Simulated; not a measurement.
# ThCl6Cs2, r2SCAN: a self-consistent calculation at fixed positions

Program: an electronic-structure code (development build), plane waves with its own PAW datasets. The cell matches entry 2310668 of the Crystallography Open Database, at 0.990 times its volume per atom.

## Input

Lengths are in Å, energies in eV and positions fractional. Keys for the starting density, mixing and convergence are left out.

```yaml
crystal:
  lattice:
    - [7.588258, 0.0, 0.0]
    - [-3.794129, 6.571627, 0.0]
    - [0.0, 0.0, 6.017586]
  atoms:
    - { symbol: Th, position: [0.0, 0.0, 0.0] }
    - { symbol: Cl, position: [0.178, 0.822, 0.256] }
    - { symbol: Cl, position: [0.178, 0.356, 0.256] }
    - { symbol: Cl, position: [0.644, 0.822, 0.256] }
    - { symbol: Cl, position: [0.822, 0.178, 0.744] }
    - { symbol: Cl, position: [0.356, 0.178, 0.744] }
    - { symbol: Cl, position: [0.822, 0.644, 0.744] }
    - { symbol: Cs, position: [0.3333, 0.6667, 0.75] }
    - { symbol: Cs, position: [0.6667, 0.3333, 0.25] }
kpoints:
  mp_grid: { grid: [3, 3, 3], shift: [0.0, 0.0, 0.0] }
magnetization:
  spin_polarized: false
scf:
  occupations: { method: fermi_dirac }
  lower_state_search: "off"
hamiltonian:
  pseudopotentials: { kind: paw }
  xc: r2scan
basis:
  ecutwfc: 500
```

## Result

- Free energy: -31139.5339 eV per cell, -3459.9482 eV per atom (its zero depends on the PAW datasets)
- Energy extrapolated to zero smearing: -31139.5339 eV per cell
- Valence electrons: 72
- k-points at the start of the run: 10
- Spin: not polarised

Electrons near each atom are the smooth valence density's integral over a sphere (radii in Å: Th 1.40, Cl 1.28, Cs 1.40). The spheres may overlap, only waves up to 11 Å⁻¹ are summed, and the values aren't ionic charges.

| Atom | Electrons |
|---|---|
| Th 1 | 8.34 |
| Cl 2 | 6.22 |
| Cl 3 | 6.22 |
| Cl 4 | 6.22 |
| Cl 5 | 6.22 |
| Cl 6 | 6.22 |
| Cl 7 | 6.22 |
| Cs 8 | 6.68 |
| Cs 9 | 6.68 |

Long-wave Fourier components of the smooth valence density, as its integral over the cell times exp(-iG·r), in electrons:

| h k l | d, Å | Re | Im |
|---|---|---|---|
| 0 1 0 | 6.572 | 5.20 | 0.00 |
| 1 0 0 | 6.572 | 5.20 | 0.00 |
| 1 -1 0 | 6.572 | 5.20 | 0.00 |
| 0 0 1 | 6.018 | 7.10 | 0.00 |
| 0 1 1 | 4.438 | 7.93 | 0.00 |
| 0 1 -1 | 4.438 | 4.93 | 0.00 |
| 1 0 1 | 4.438 | 4.93 | 0.00 |
| 1 0 -1 | 4.438 | 7.93 | 0.00 |
| 1 -1 1 | 4.438 | 7.93 | 0.00 |
| 1 -1 -1 | 4.438 | 4.92 | 0.00 |
| 1 1 0 | 3.794 | 5.32 | 0.00 |
| 1 -2 0 | 3.794 | 5.32 | 0.00 |
| 2 -1 0 | 3.794 | 5.32 | 0.00 |
| 0 2 0 | 3.286 | -10.9 | 0.00 |

This state isn't known to be the ground state.
